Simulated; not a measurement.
# LaSi2Ni2, PBE: a self-consistent calculation at fixed positions

Program: an electronic-structure code (development build), plane waves with its own PAW datasets. The cell is a known structure type with other elements put in, then strained and with its atoms displaced. It was generated, and needn't be a real material.

## Input

Lengths are in Å, energies in eV and positions fractional. Keys for the starting density, mixing and convergence are left out.

```yaml
crystal:
  lattice:
    - [-0.036181, 3.973756, 0.027552]
    - [4.046301, -0.036181, 0.012615]
    - [1.988778, 1.933227, -5.2068]
  atoms:
    - { symbol: La, position: [0.989424, 0.007934, 0.00816] }
    - { symbol: Si, position: [0.357064, 0.458917, 0.264558] }
    - { symbol: Si, position: [0.653409, 0.631362, 0.745084] }
    - { symbol: Ni, position: [0.754635, 0.114437, 0.542798] }
    - { symbol: Ni, position: [0.197669, 0.719379, 0.544692] }
kpoints:
  mp_grid: { grid: [5, 5, 4], shift: [0.5, 0.0, 0.5] }
magnetization:
  spin_polarized: false
scf:
  occupations: { method: fermi_dirac }
  lower_state_search: "off"
hamiltonian:
  pseudopotentials: { kind: paw }
  xc: pbe
basis:
  ecutwfc: 420
```

## Result

- Free energy: -19202.6213 eV per cell, -3840.5243 eV per atom (its zero depends on the PAW datasets)
- Energy extrapolated to zero smearing: -19202.5562 eV per cell
- Valence electrons: 55
- k-points at the start of the run: 50
- Spin: not polarised

Electrons near each atom are the smooth valence density's integral over a sphere (radii in Å: La 1.40, Si 1.40, Ni 1.38). The spheres may overlap, only waves up to 11 Å⁻¹ are summed, and the values aren't ionic charges.

| Atom | Electrons |
|---|---|
| La 1 | 8.31 |
| Si 2 | 3.46 |
| Si 3 | 4.46 |
| Ni 4 | 18.04 |
| Ni 5 | 18.07 |

Long-wave Fourier components of the smooth valence density, as its integral over the cell times exp(-iG·r), in electrons:

| h k l | d, Å | Re | Im |
|---|---|---|---|
| 0 0 1 | 5.226 | -24.1 | 8.48 |
| 0 1 0 | 3.781 | 11.1 | 5.51 |
| 0 1 1 | 3.765 | -5.59 | -2.47 |
| 1 0 0 | 3.731 | 8.69 | 1.27 |
| 1 0 1 | 3.697 | -2.32 | 0.89 |
| 1 -1 0 | 2.861 | -16.4 | 9.37 |
| 1 1 1 | 2.809 | -18.9 | -10.9 |
| 0 1 -1 | 2.649 | -1.79 | -6.12 |
| 1 0 -1 | 2.638 | 0.01 | -1.61 |
| 0 1 2 | 2.632 | 12.7 | -1.18 |
| 0 0 2 | 2.613 | 23.1 | -13.5 |
| 1 0 2 | 2.602 | 7.81 | -1.85 |
| 1 -1 -1 | 2.515 | 23.6 | -1.84 |
| 1 -1 1 | 2.504 | 20.2 | -12.8 |

This state isn't known to be the ground state.
